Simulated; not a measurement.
# Ba, PBE: a self-consistent calculation at fixed positions

Program: an electronic-structure code (development build), plane waves with its own PAW datasets. The system is an isolated atom, molecule or cluster in a periodic box.

## Input

Lengths are in Å, energies in eV and positions fractional. Keys for the starting density, mixing and convergence are left out.

```yaml
crystal:
  lattice:
    - [7.085125, 0.0, 0.0]
    - [0.0, 8.45814, 0.0]
    - [0.0, 0.0, 7.344726]
  atoms:
    - { symbol: Ba, position: [0.721353, 0.365723, 0.201602] }
kpoints:
  mp_grid: { grid: [1, 1, 1], shift: [0.0, 0.0, 0.0] }
magnetization:
  spin_polarized: false
scf:
  occupations: { method: fermi_dirac }
  lower_state_search: "off"
hamiltonian:
  pseudopotentials: { kind: paw }
  xc: pbe
basis:
  ecutwfc: 420
```

## Result

- Free energy: -5948.5032 eV per cell, -5948.5032 eV per atom (its zero depends on the PAW datasets)
- Energy extrapolated to zero smearing: -5948.4995 eV per cell
- Valence electrons: 10
- k-points at the start of the run: 1
- Spin: not polarised

Electrons near each atom are the smooth valence density's integral over a sphere (radii in Å: Ba 1.40). The spheres may overlap, only waves up to 11 Å⁻¹ are summed, and the values aren't ionic charges.

| Atom | Electrons |
|---|---|
| Ba 1 | 7.18 |

Long-wave Fourier components of the smooth valence density, as its integral over the cell times exp(-iG·r), in electrons:

| h k l | d, Å | Re | Im |
|---|---|---|---|
| 0 1 0 | 8.458 | -5.46 | -6.13 |
| 0 0 1 | 7.345 | 2.28 | -7.27 |
| 1 0 0 | 7.085 | -1.33 | 7.32 |
| 0 1 1 | 5.546 | -6.01 | 2.71 |
| 0 1 -1 | 5.546 | 3.39 | -5.66 |
| 1 1 0 | 5.431 | 5.53 | -3.37 |
| 1 -1 0 | 5.431 | -3.99 | -5.10 |
| 1 0 1 | 5.099 | 5.43 | 2.86 |
| 1 0 -1 | 5.099 | -6.09 | 0.76 |
| 1 1 1 | 4.367 | -1.31 | -5.29 |
| 1 1 -1 | 4.367 | 4.10 | 3.59 |
| 1 -1 1 | 4.367 | -5.10 | 1.92 |
| 1 -1 -1 | 4.367 | 3.09 | -4.49 |
| 0 2 0 | 4.229 | -0.63 | 5.40 |

This state isn't known to be the ground state.
